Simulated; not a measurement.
# Hf2La4, PBE: a self-consistent calculation at fixed positions

Program: an electronic-structure code (development build), plane waves with its own PAW datasets. The cell is a known structure type with other elements put in, at an estimated volume. It was generated, and needn't be a real material.

## Input

Lengths are in Å, energies in eV and positions fractional. Keys for the starting density, mixing and convergence are left out.

```yaml
crystal:
  lattice:
    - [0.0, 4.55454, 4.55454]
    - [4.55454, 0.0, 4.55454]
    - [4.55454, 4.55454, 0.0]
  atoms:
    - { symbol: Hf, position: [0.0, 0.0, 0.0] }
    - { symbol: Hf, position: [0.25, 0.25, 0.25] }
    - { symbol: La, position: [0.625, 0.625, 0.625] }
    - { symbol: La, position: [0.125, 0.625, 0.625] }
    - { symbol: La, position: [0.625, 0.625, 0.125] }
    - { symbol: La, position: [0.625, 0.125, 0.625] }
kpoints:
  mp_grid: { grid: [4, 4, 4], shift: [0.0, 0.0, 0.0] }
magnetization:
  spin_polarized: false
scf:
  occupations: { method: fermi_dirac }
  lower_state_search: "off"
hamiltonian:
  pseudopotentials: { kind: paw }
  xc: pbe
basis:
  ecutwfc: 420
```

## Result

- Free energy: -56439.2827 eV per cell, -9406.5471 eV per atom (its zero depends on the PAW datasets)
- Energy extrapolated to zero smearing: -56439.0694 eV per cell
- Valence electrons: 96
- k-points at the start of the run: 8
- Spin: not polarised

Electrons near each atom are the smooth valence density's integral over a sphere (radii in Å: Hf 1.40, La 1.40). The spheres may overlap, only waves up to 11 Å⁻¹ are summed, and the values aren't ionic charges.

| Atom | Electrons |
|---|---|
| Hf 1 | 23.59 |
| Hf 2 | 23.59 |
| La 3 | 8.46 |
| La 4 | 8.46 |
| La 5 | 8.46 |
| La 6 | 8.46 |

Long-wave Fourier components of the smooth valence density, as its integral over the cell times exp(-iG·r), in electrons:

| h k l | d, Å | Re | Im |
|---|---|---|---|
| 0 0 1 | 5.259 | 11.5 | -11.5 |
| 0 1 0 | 5.259 | 11.5 | -11.5 |
| 1 0 0 | 5.259 | 11.5 | -11.5 |
| 1 1 1 | 5.259 | 11.5 | 11.5 |
| 0 1 -1 | 3.220 | 36.2 | 0.00 |
| 1 0 -1 | 3.220 | 36.2 | 0.00 |
| 1 1 2 | 3.220 | 36.2 | 0.00 |
| 1 2 1 | 3.220 | 36.2 | 0.00 |
| 1 -1 0 | 3.220 | 36.2 | 0.00 |
| 2 1 1 | 3.220 | 36.2 | 0.00 |
| 0 1 2 | 2.747 | 20.9 | 20.9 |
| 0 2 1 | 2.747 | 20.9 | 20.9 |
| 1 0 2 | 2.747 | 20.9 | 20.9 |
| 1 1 -1 | 2.747 | 20.9 | -20.9 |

This state isn't known to be the ground state.
